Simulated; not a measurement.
# Ba2O2, r2SCAN: a self-consistent calculation at fixed positions

Program: an electronic-structure code (development build), plane waves with its own PAW datasets. The cell is strained, with displaced atoms. It was generated, and needn't be a real material.

## Input

Lengths are in Å, energies in eV and positions fractional. Keys for the starting density, mixing and convergence are left out.

```yaml
crystal:
  lattice:
    - [-2.794706, 0.056919, 2.648938]
    - [2.812961, 0.093717, 2.667194]
    - [0.036799, 5.59801, 0.150636]
  atoms:
    - { symbol: Ba, position: [0.943079, 0.019183, 0.971101] }
    - { symbol: Ba, position: [0.42304, 0.500956, 0.469401] }
    - { symbol: O, position: [0.05768, 0.899855, 0.538937] }
    - { symbol: O, position: [0.482709, 0.493911, 0.052461] }
kpoints:
  mp_grid: { grid: [5, 5, 3], shift: [0.0, 0.0, 0.5] }
magnetization:
  spin_polarized: false
scf:
  occupations: { method: fermi_dirac, width: 0.0252 }
  lower_state_search: "off"
hamiltonian:
  pseudopotentials: { kind: paw }
  xc: r2scan
basis:
  ecutwfc: 500
```

## Result

- Free energy: -13071.1787 eV per cell, -3267.7947 eV per atom (its zero depends on the PAW datasets)
- Energy extrapolated to zero smearing: -13071.1787 eV per cell
- Valence electrons: 32
- k-points at the start of the run: 38
- Spin: not polarised

Electrons near each atom are the smooth valence density's integral over a sphere (radii in Å: Ba 1.40, O 0.95). The spheres may overlap, only waves up to 11 Å⁻¹ are summed, and the values aren't ionic charges.

| Atom | Electrons |
|---|---|
| Ba 1 | 7.43 |
| Ba 2 | 7.63 |
| O 3 | 5.70 |
| O 4 | 5.66 |

Long-wave Fourier components of the smooth valence density, as the integral over the cell of the density times exp(-iG·r), in electrons:

| h k l | d, Å | Re | Im |
|---|---|---|---|
| 0 0 1 | 5.591 | -0.18 | -0.55 |
| 0 1 0 | 3.868 | -1.12 | 2.32 |
| 1 0 0 | 3.844 | -0.14 | -3.04 |
| 0 1 1 | 3.256 | -1.33 | 0.56 |
| 1 0 1 | 3.215 | -2.26 | 8.25 |
| 1 0 -1 | 3.123 | -1.81 | 0.24 |
| 0 1 -1 | 3.110 | -0.29 | -7.13 |
| 1 -1 0 | 2.804 | 12.3 | -0.61 |
| 0 0 2 | 2.796 | 13.1 | -2.61 |
| 1 1 0 | 2.655 | 13.3 | 3.60 |
| 1 -1 -1 | 2.519 | 0.74 | 4.30 |
| 1 -1 1 | 2.493 | 2.52 | 2.76 |
| 1 1 1 | 2.451 | 0.21 | -1.26 |
| 1 1 -1 | 2.349 | 0.14 | -0.58 |

This state isn't known to be the ground state.
